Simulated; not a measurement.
# W4Al4B4, LDA: a self-consistent calculation at fixed positions

Program: an electronic-structure code (development build), plane waves with its own PAW datasets. The cell is a slab in vacuum. It was generated, and needn't be a real material.

## Input

Lengths are in Å, energies in eV and positions fractional. Keys for the starting density, mixing and convergence are left out.

```yaml
crystal:
  lattice:
    - [8.049145, 0.0, 0.0]
    - [0.661198, -2.961216, 0.0]
    - [0.0, 0.0, 12.917793]
  atoms:
    - { symbol: W, position: [0.305457, 0.793096, 0.12637] }
    - { symbol: W, position: [0.484161, 0.82135, 0.332447] }
    - { symbol: W, position: [0.909963, 0.97887, 0.092045] }
    - { symbol: W, position: [0.084513, 0.977206, 0.293514] }
    - { symbol: Al, position: [0.553532, 0.242161, 0.186218] }
    - { symbol: Al, position: [0.703298, 0.248045, 0.376057] }
    - { symbol: Al, position: [0.626483, 0.750543, 0.030494] }
    - { symbol: Al, position: [0.80545, 0.589388, 0.252934] }
    - { symbol: B, position: [0.097992, 0.449643, 0.030533] }
    - { symbol: B, position: [0.285143, 0.296658, 0.24982] }
    - { symbol: B, position: [0.106476, 0.454635, 0.176414] }
    - { symbol: B, position: [0.277286, 0.369219, 0.367838] }
kpoints:
  mp_grid: { grid: [3, 6, 1], shift: [0.5, 0.5, 0.0] }
magnetization:
  spin_polarized: true
scf:
  occupations: { method: fermi_dirac }
hamiltonian:
  pseudopotentials: { kind: paw }
  xc: lda
basis:
  ecutwfc: 420
```

## Result

- Free energy: -43161.2300 eV per cell, -3596.7692 eV per atom (its zero depends on the PAW datasets)
- Energy extrapolated to zero smearing: -43161.1334 eV per cell
- Valence electrons: 80
- k-points at the start of the run: 9
- Spin: collinear, with every site's spin moment under 0.01 μB

Electrons near each atom are the smooth valence density's integral over a sphere (radii in Å: W 1.40, Al 1.40, B 1.15). The spheres may overlap, only waves up to 11 Å⁻¹ are summed, and the values aren't ionic charges.

| Atom | Electrons |
|---|---|
| W 1 | 12.84 |
| W 2 | 13.07 |
| W 3 | 12.63 |
| W 4 | 12.90 |
| Al 5 | 3.04 |
| Al 6 | 2.80 |
| Al 7 | 2.10 |
| Al 8 | 2.83 |
| B 9 | 2.74 |
| B 10 | 3.97 |
| B 11 | 3.66 |
| B 12 | 3.18 |

Long-wave Fourier components of the smooth valence density, as its integral over the cell times exp(-iG·r), in electrons:

| h k l | d, Å | Re | Im |
|---|---|---|---|
| 0 0 1 | 12.918 | 14.3 | -57.5 |
| 1 0 0 | 7.856 | 4.12 | -14.3 |
| 1 0 1 | 6.712 | -2.78 | -1.97 |
| 1 0 -1 | 6.712 | 23.3 | 1.14 |
| 0 0 2 | 6.459 | -15.5 | -7.04 |
| 1 0 2 | 4.989 | 0.69 | -1.64 |
| 1 0 -2 | 4.989 | 3.21 | 19.3 |
| 0 0 3 | 4.306 | 10.6 | -9.44 |
| 2 0 0 | 3.928 | 7.31 | 4.36 |
| 1 0 3 | 3.776 | -0.15 | 0.93 |
| 1 0 -3 | 3.776 | -5.31 | 1.49 |
| 2 0 1 | 3.758 | -3.21 | 2.55 |
| 2 0 -1 | 3.758 | -5.74 | 14.8 |
| 2 0 2 | 3.356 | 7.90 | 15.3 |

This state isn't known to be the ground state.
